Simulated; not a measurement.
# ThPb3, PBEsol: a self-consistent calculation at fixed positions

Program: an electronic-structure code (development build), plane waves with its own PAW datasets. The cell is strained, with displaced atoms. It was generated, and needn't be a real material.

## Input

Lengths are in Å, energies in eV and positions fractional. Keys for the starting density, mixing and convergence are left out.

```yaml
crystal:
  lattice:
    - [4.876368, -0.008549, 0.024582]
    - [-0.008549, 4.820226, 0.015726]
    - [0.024582, 0.015726, 4.869859]
  atoms:
    - { symbol: Th, position: [0.018065, 0.026017, 0.945457] }
    - { symbol: Pb, position: [0.016397, 0.481387, 0.513295] }
    - { symbol: Pb, position: [0.51039, 0.073513, 0.468955] }
    - { symbol: Pb, position: [0.510092, 0.528378, 0.979462] }
kpoints:
  mp_grid: { grid: [4, 4, 4], shift: [0.0, 0.5, 0.5] }
magnetization:
  spin_polarized: false
scf:
  occupations: { method: fermi_dirac, width: 0.0587 }
  lower_state_search: "off"
hamiltonian:
  pseudopotentials: { kind: paw }
  xc: pbesol
basis:
  ecutwfc: 420
```

## Result

- Free energy: -48321.5015 eV per cell, -12080.3754 eV per atom (its zero depends on the PAW datasets)
- Energy extrapolated to zero smearing: -48321.4738 eV per cell
- Valence electrons: 54
- k-points at the start of the run: 32
- Spin: not polarised

Electrons near each atom are the smooth valence density's integral over a sphere (radii in Å: Th 1.40, Pb 1.40). The spheres may overlap, only waves up to 11 Å⁻¹ are summed, and the values aren't ionic charges.

| Atom | Electrons |
|---|---|
| Th 1 | 8.54 |
| Pb 2 | 12.15 |
| Pb 3 | 12.12 |
| Pb 4 | 12.11 |

Long-wave Fourier components of the smooth valence density, as its integral over the cell times exp(-iG·r), in electrons:

| h k l | d, Å | Re | Im |
|---|---|---|---|
| 1 0 0 | 4.876 | -3.34 | -0.57 |
| 0 0 1 | 4.870 | -3.56 | 2.73 |
| 0 1 0 | 4.820 | -4.28 | -5.31 |
| 1 0 1 | 3.463 | -3.76 | 3.28 |
| 0 1 1 | 3.437 | -3.50 | 3.82 |
| 1 -1 0 | 3.434 | -2.94 | -0.19 |
| 1 0 -1 | 3.428 | -4.38 | -2.55 |
| 1 1 0 | 3.422 | -3.03 | 0.78 |
| 0 1 -1 | 3.415 | -2.42 | 7.06 |
| 1 1 1 | 2.815 | 23.7 | -3.31 |
| 1 -1 1 | 2.810 | 22.1 | 4.74 |
| 1 -1 -1 | 2.803 | 23.7 | -0.61 |
| 1 1 -1 | 2.784 | 20.9 | -8.23 |
| 2 0 0 | 2.438 | 19.4 | -3.19 |

This state isn't known to be the ground state.
